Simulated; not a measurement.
# Ba2Br2F2, LDA: a self-consistent calculation at fixed positions

Program: an electronic-structure code (development build), plane waves with its own PAW datasets. The cell is a known structure type with other elements put in, at an estimated volume, with no exact symmetry. It was generated, and needn't be a real material.

## Input

Lengths are in Å, energies in eV and positions fractional. Keys for the starting density, mixing and convergence are left out.

```yaml
crystal:
  lattice:
    - [4.56739967, 0.01248177, 0.00017266]
    - [0.01248177, 4.60029759, -0.00699979]
    - [0.00028509, -0.01155422, 7.54090774]
  atoms:
    - { symbol: Ba, position: [0.222566, 0.24642, 0.185715] }
    - { symbol: Ba, position: [0.639732, 0.677155, 0.82529] }
    - { symbol: Br, position: [0.194902, 0.260965, 0.666154] }
    - { symbol: Br, position: [0.827286, 0.768373, 0.403393] }
    - { symbol: F, position: [0.727381, 0.162475, 0.97034] }
    - { symbol: F, position: [0.238313, 0.776536, 0.069586] }
kpoints:
  mp_grid: { grid: [4, 4, 3], shift: [0.5, 0.0, 0.0] }
magnetization:
  spin_polarized: false
scf:
  occupations: { method: fermi_dirac }
  lower_state_search: "off"
hamiltonian:
  pseudopotentials: { kind: paw }
  xc: lda
basis:
  ecutwfc: 420
```

## Result

- Free energy: -18546.6126 eV per cell, -3091.1021 eV per atom (its zero depends on the PAW datasets)
- Energy extrapolated to zero smearing: -18546.6126 eV per cell
- Valence electrons: 48
- k-points at the start of the run: 24
- Spin: not polarised

Electrons near each atom are the smooth valence density's integral over a sphere (radii in Å: Ba 1.40, Br 1.40, F 0.96). The spheres may overlap, only waves up to 11 Å⁻¹ are summed, and the values aren't ionic charges.

| Atom | Electrons |
|---|---|
| Ba 1 | 7.36 |
| Ba 2 | 7.35 |
| Br 3 | 6.09 |
| Br 4 | 6.07 |
| F 5 | 6.67 |
| F 6 | 6.70 |

Long-wave Fourier components of the smooth valence density, as its integral over the cell times exp(-iG·r), in electrons:

| h k l | d, Å | Re | Im |
|---|---|---|---|
| 0 0 1 | 7.541 | 11.5 | -0.03 |
| 0 1 0 | 4.600 | 2.17 | 0.24 |
| 1 0 0 | 4.567 | 0.71 | -1.59 |
| 0 1 -1 | 3.933 | 1.93 | 1.56 |
| 0 1 1 | 3.922 | 3.92 | -3.44 |
| 1 0 1 | 3.907 | -10.1 | -4.80 |
| 1 0 -1 | 3.906 | 2.25 | 3.10 |
| 0 0 2 | 3.770 | 2.77 | -1.71 |
| 1 1 0 | 3.250 | -1.27 | -0.22 |
| 1 -1 0 | 3.232 | 2.92 | 2.58 |
| 1 1 -1 | 2.987 | 7.59 | 1.09 |
| 1 1 1 | 2.982 | 13.4 | -0.35 |
| 1 -1 1 | 2.973 | -13.2 | 3.73 |
| 1 -1 -1 | 2.969 | -7.68 | -0.13 |

This state isn't known to be the ground state.
